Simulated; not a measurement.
# Au2Sc2FO3, a composed functional: a self-consistent calculation at fixed positions

Program: an electronic-structure code (development build), plane waves with its own PAW datasets. The cell is a crystal's, with a point defect. It was generated, and needn't be a real material.

## Input

Lengths are in Å, energies in eV and positions fractional. Keys for the starting density, mixing and convergence are left out.

```yaml
crystal:
  lattice:
    - [1.663625, 2.850348, 0.015536]
    - [-1.662091, 2.849462, -0.013714]
    - [0.111504, 0.004011, 12.893602]
  atoms:
    - { symbol: Au, position: [0.284236, 0.385247, 0.255902] }
    - { symbol: Au, position: [0.610588, 0.680583, 0.753567] }
    - { symbol: Sc, position: [0.01492, 0.998475, 0.005528] }
    - { symbol: Sc, position: [0.00584, 0.995212, 0.500139] }
    - { symbol: F, position: [0.344756, 0.316773, 0.073091] }
    - { symbol: O, position: [0.691989, 0.632397, 0.584289] }
    - { symbol: O, position: [0.319522, 0.351013, 0.417543] }
    - { symbol: O, position: [0.663586, 0.692806, 0.919393] }
kpoints:
  mp_grid: { grid: [6, 6, 2], shift: [0.5, 0.5, 0.5] }
magnetization:
  spin_polarized: false
scf:
  occupations: { method: cold, width: 0.0133 }
  lower_state_search: "off"
hamiltonian:
  pseudopotentials: { kind: paw }
  xc: { exchange: r2scan, correlation: pbe }
total_charge: 2
basis:
  ecutwfc: 500
```

## Result

- Free energy: -33146.8366 eV per cell, -4143.3546 eV per atom (its zero depends on the PAW datasets)
- Energy extrapolated to zero smearing: -33146.8365 eV per cell
- Valence electrons: 83
- k-points at the start of the run: 36
- Spin: not polarised

Electrons near each atom are the smooth valence density's integral over a sphere (radii in Å: Au 1.40, Sc 1.40, F 0.96, O 0.95). The spheres may overlap, only waves up to 11 Å⁻¹ are summed, and the values aren't ionic charges.

| Atom | Electrons |
|---|---|
| Au 1 | 17.43 |
| Au 2 | 17.34 |
| Sc 3 | 9.55 |
| Sc 4 | 9.51 |
| F 5 | 6.79 |
| O 6 | 5.61 |
| O 7 | 5.64 |
| O 8 | 5.64 |

Long-wave Fourier components of the smooth valence density, as its integral over the cell times exp(-iG·r), in electrons:

| h k l | d, Å | Re | Im |
|---|---|---|---|
| 0 0 1 | 12.892 | 0.75 | -0.45 |
| 0 0 2 | 6.446 | -2.36 | 0.95 |
| 0 0 3 | 4.297 | 2.09 | -1.39 |
| 0 0 4 | 3.223 | 29.6 | -4.87 |
| 1 0 0 | 2.873 | -7.69 | -5.11 |
| 0 1 0 | 2.872 | -10.4 | 1.87 |
| 1 1 0 | 2.850 | -5.90 | -0.47 |
| 1 0 1 | 2.813 | -27.2 | -6.44 |
| 0 1 -1 | 2.812 | 26.1 | -3.59 |
| 1 0 -1 | 2.795 | 23.3 | 5.26 |
| 0 1 1 | 2.794 | -22.7 | 3.20 |
| 1 1 1 | 2.783 | 25.9 | 2.35 |
| 1 1 -1 | 2.782 | -28.5 | -2.19 |
| 1 0 2 | 2.639 | 17.2 | 1.37 |

This state isn't known to be the ground state.
